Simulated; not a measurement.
# Sr2Cl3Co, PBE: a self-consistent calculation at fixed positions

Program: an electronic-structure code (development build), plane waves with its own PAW datasets. The cell is a known structure type with other elements put in, at an estimated volume. It was generated, and needn't be a real material.

## Input

Lengths are in Å, energies in eV and positions fractional. Keys for the starting density, mixing and convergence are left out.

```yaml
crystal:
  lattice:
    - [2.850391, 2.92035, 0.0]
    - [2.850391, -2.92035, 0.0]
    - [1.80391, 0.0, -12.754753]
  atoms:
    - { symbol: Sr, position: [0.433, 0.433, 0.728] }
    - { symbol: Sr, position: [0.567, 0.567, 0.272] }
    - { symbol: Cl, position: [0.0, 0.0, 0.657] }
    - { symbol: Cl, position: [0.0, 0.0, 0.343] }
    - { symbol: Co, position: [0.0, 0.0, 0.5] }
    - { symbol: Cl, position: [0.5, 0.5, 0.5] }
kpoints:
  mp_grid: { grid: [5, 5, 2], shift: [0.0, 0.0, 0.0] }
magnetization:
  spin_polarized: false
scf:
  occupations: { method: fermi_dirac }
  lower_state_search: "off"
hamiltonian:
  pseudopotentials: { kind: paw }
  xc: pbe
basis:
  ecutwfc: 420
```

## Result

- Free energy: -15457.4849 eV per cell, -2576.2475 eV per atom (its zero depends on the PAW datasets)
- Energy extrapolated to zero smearing: -15457.3882 eV per cell
- Valence electrons: 58
- k-points at the start of the run: 18
- Spin: not polarised

Electrons near each atom are the smooth valence density's integral over a sphere (radii in Å: Sr 1.40, Cl 1.28, Co 1.39). The spheres may overlap, only waves up to 11 Å⁻¹ are summed, and the values aren't ionic charges.

| Atom | Electrons |
|---|---|
| Sr 1 | 8.00 |
| Sr 2 | 8.00 |
| Cl 3 | 6.47 |
| Cl 4 | 6.47 |
| Co 5 | 17.00 |
| Cl 6 | 6.21 |

Long-wave Fourier components of the smooth valence density, as its integral over the cell times exp(-iG·r), in electrons:

| h k l | d, Å | Re | Im |
|---|---|---|---|
| 0 0 1 | 12.755 | -33.4 | 0.00 |
| 0 0 2 | 6.377 | 2.06 | 0.00 |
| 0 0 3 | 4.252 | -4.47 | 0.00 |
| 0 1 0 | 4.059 | 7.99 | 0.00 |
| 1 0 0 | 4.059 | 7.99 | 0.00 |
| 0 1 1 | 3.986 | -8.20 | 0.00 |
| 1 0 1 | 3.986 | -8.20 | 0.00 |
| 0 1 -1 | 3.760 | -17.5 | 0.00 |
| 1 0 -1 | 3.760 | -17.5 | 0.00 |
| 0 1 2 | 3.592 | 14.3 | 0.00 |
| 1 0 2 | 3.592 | 14.3 | 0.00 |
| 0 1 -2 | 3.278 | 16.2 | 0.00 |
| 1 0 -2 | 3.278 | 16.2 | 0.00 |
| 0 0 4 | 3.189 | 20.2 | 0.00 |

This state isn't known to be the ground state.
